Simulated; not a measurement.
# Te2Pr2, PBE: a self-consistent calculation at fixed positions

Program: an electronic-structure code (development build), plane waves with its own PAW datasets. The cell is strained, with displaced atoms. It was generated, and needn't be a real material.

## Input

Lengths are in Å, energies in eV and positions fractional. Keys for the starting density, mixing and convergence are left out.

```yaml
crystal:
  lattice:
    - [-3.006754, 0.008589, 3.096145]
    - [3.03138, 0.002017, 3.120771]
    - [-0.006571, 6.091095, 0.010606]
  atoms:
    - { symbol: Te, position: [0.001602, 0.994032, 0.506679] }
    - { symbol: Te, position: [0.503344, 0.497366, 0.002262] }
    - { symbol: Pr, position: [0.000273, 0.003438, 0.994089] }
    - { symbol: Pr, position: [0.499585, 0.490214, 0.495665] }
kpoints:
  mp_grid: { grid: [4, 4, 3], shift: [0.0, 0.5, 0.0] }
magnetization:
  spin_polarized: false
scf:
  occupations: { method: fermi_dirac }
  lower_state_search: "off"
hamiltonian:
  pseudopotentials: { kind: paw }
  xc: pbe
basis:
  ecutwfc: 420
```

## Result

- Free energy: -27833.6144 eV per cell, -6958.4036 eV per atom (its zero depends on the PAW datasets)
- Energy extrapolated to zero smearing: -27833.1816 eV per cell
- Valence electrons: 58
- k-points at the start of the run: 24
- Spin: not polarised

Electrons near each atom are the smooth valence density's integral over a sphere (radii in Å: Te 1.40, Pr 1.40). The spheres may overlap, only waves up to 11 Å⁻¹ are summed, and the values aren't ionic charges.

| Atom | Electrons |
|---|---|
| Te 1 | 14.35 |
| Te 2 | 14.35 |
| Pr 3 | 10.52 |
| Pr 4 | 10.52 |

Long-wave Fourier components of the smooth valence density, as its integral over the cell times exp(-iG·r), in electrons:

| h k l | d, Å | Re | Im |
|---|---|---|---|
| 0 0 1 | 6.091 | 0.01 | 0.49 |
| 0 1 0 | 4.349 | 0.01 | -0.45 |
| 1 0 0 | 4.314 | 0.00 | 0.10 |
| 0 1 1 | 3.541 | -7.70 | 0.75 |
| 0 1 -1 | 3.538 | -7.65 | -1.36 |
| 1 0 1 | 3.527 | -7.66 | 1.39 |
| 1 0 -1 | 3.514 | -7.68 | -0.71 |
| 1 1 0 | 3.108 | 31.1 | 0.46 |
| 0 0 2 | 3.046 | 30.4 | -0.33 |
| 1 -1 0 | 3.019 | 30.1 | -1.02 |
| 1 1 1 | 2.773 | 0.02 | -0.42 |
| 1 1 -1 | 2.765 | 0.02 | -1.01 |
| 1 -1 1 | 2.707 | 0.02 | 0.75 |
| 1 -1 -1 | 2.703 | 0.01 | 0.17 |

This state isn't known to be the ground state.
